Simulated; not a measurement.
# Sr2V2O6, r2SCAN: a self-consistent calculation at fixed positions

Program: an electronic-structure code (development build), plane waves with its own PAW datasets. The cell matches entry 1512117 of the Crystallography Open Database, at 1.049 times its volume per atom.

## Input

Lengths are in Å, energies in eV and positions fractional. Keys for the starting density, mixing and convergence are left out.

```yaml
crystal:
  lattice:
    - [7.80595678, 0.0, 0.0]
    - [0.0, 3.90297839, 0.0]
    - [0.0, 0.0, 3.90297839]
  atoms:
    - { symbol: Sr, position: [0.25, 0.5, 0.5] }
    - { symbol: Sr, position: [0.75, 0.5, 0.5] }
    - { symbol: V, position: [0.0, 0.0, 0.0] }
    - { symbol: V, position: [0.5, 0.0, 0.0] }
    - { symbol: O, position: [0.25, 0.0, 0.0] }
    - { symbol: O, position: [0.75, 0.0, 0.0] }
    - { symbol: O, position: [0.0, 0.5, 0.0] }
    - { symbol: O, position: [0.5, 0.5, 0.0] }
    - { symbol: O, position: [0.0, 0.0, 0.5] }
    - { symbol: O, position: [0.5, 0.0, 0.5] }
kpoints:
  mp_grid: { grid: [3, 5, 5], shift: [0.5, 0.5, 0.5] }
magnetization:
  spin_polarized: true
scf:
  occupations: { method: fermi_dirac, width: 0.0218 }
hamiltonian:
  pseudopotentials: { kind: paw }
  xc: r2scan
basis:
  ecutwfc: 500
```

## Result

- Free energy: -16370.4835 eV per cell, -1637.0484 eV per atom (its zero depends on the PAW datasets)
- Energy extrapolated to zero smearing: -16370.4809 eV per cell
- Valence electrons: 82
- k-points at the start of the run: 38 (the crystal's symmetry wasn't imposed)
- Spin: collinear
- Total spin moment of the cell: about 0.0 μB

Electrons near each atom are the smooth valence density's integral over a sphere (radii in Å: Sr 1.40, V 1.40, O 0.95). The spheres may overlap, only waves up to 11 Å⁻¹ are summed, and the values aren't ionic charges. The spin moments are the program's own, from other spheres that don't overlap.

| Atom | Electrons | Spin moment, μB |
|---|---|---|
| Sr 1 | 8.04 | 0.00 |
| Sr 2 | 8.04 | 0.00 |
| V 3 | 13.15 | -0.72 |
| V 4 | 13.15 | 0.72 |
| O 5 | 5.75 | 0.00 |
| O 6 | 5.75 | 0.00 |
| O 7 | 5.73 | 0.05 |
| O 8 | 5.73 | -0.05 |
| O 9 | 5.73 | 0.05 |
| O 10 | 5.73 | -0.05 |

Long-wave Fourier components of the smooth valence density, as its integral over the cell times exp(-iG·r), in electrons:

| h k l | d, Å | Re | Im |
|---|---|---|---|
| 0 0 1 | 3.903 | 17.3 | 0.00 |
| 0 1 0 | 3.903 | 17.3 | 0.00 |
| 2 0 0 | 3.903 | 17.2 | 0.00 |
| 0 1 1 | 2.760 | 15.1 | 0.00 |
| 0 1 -1 | 2.760 | 15.1 | 0.00 |
| 2 0 1 | 2.760 | 15.1 | 0.00 |
| 2 0 -1 | 2.760 | 15.1 | 0.00 |
| 2 1 0 | 2.760 | 15.1 | 0.00 |
| 2 -1 0 | 2.760 | 15.1 | 0.00 |
| 2 1 1 | 2.253 | -14.4 | 0.00 |
| 2 1 -1 | 2.253 | -14.4 | 0.00 |
| 2 -1 1 | 2.253 | -14.4 | 0.00 |
| 2 -1 -1 | 2.253 | -14.4 | 0.00 |
| 0 0 2 | 1.952 | 32.8 | 0.00 |

This state isn't known to be the ground state.
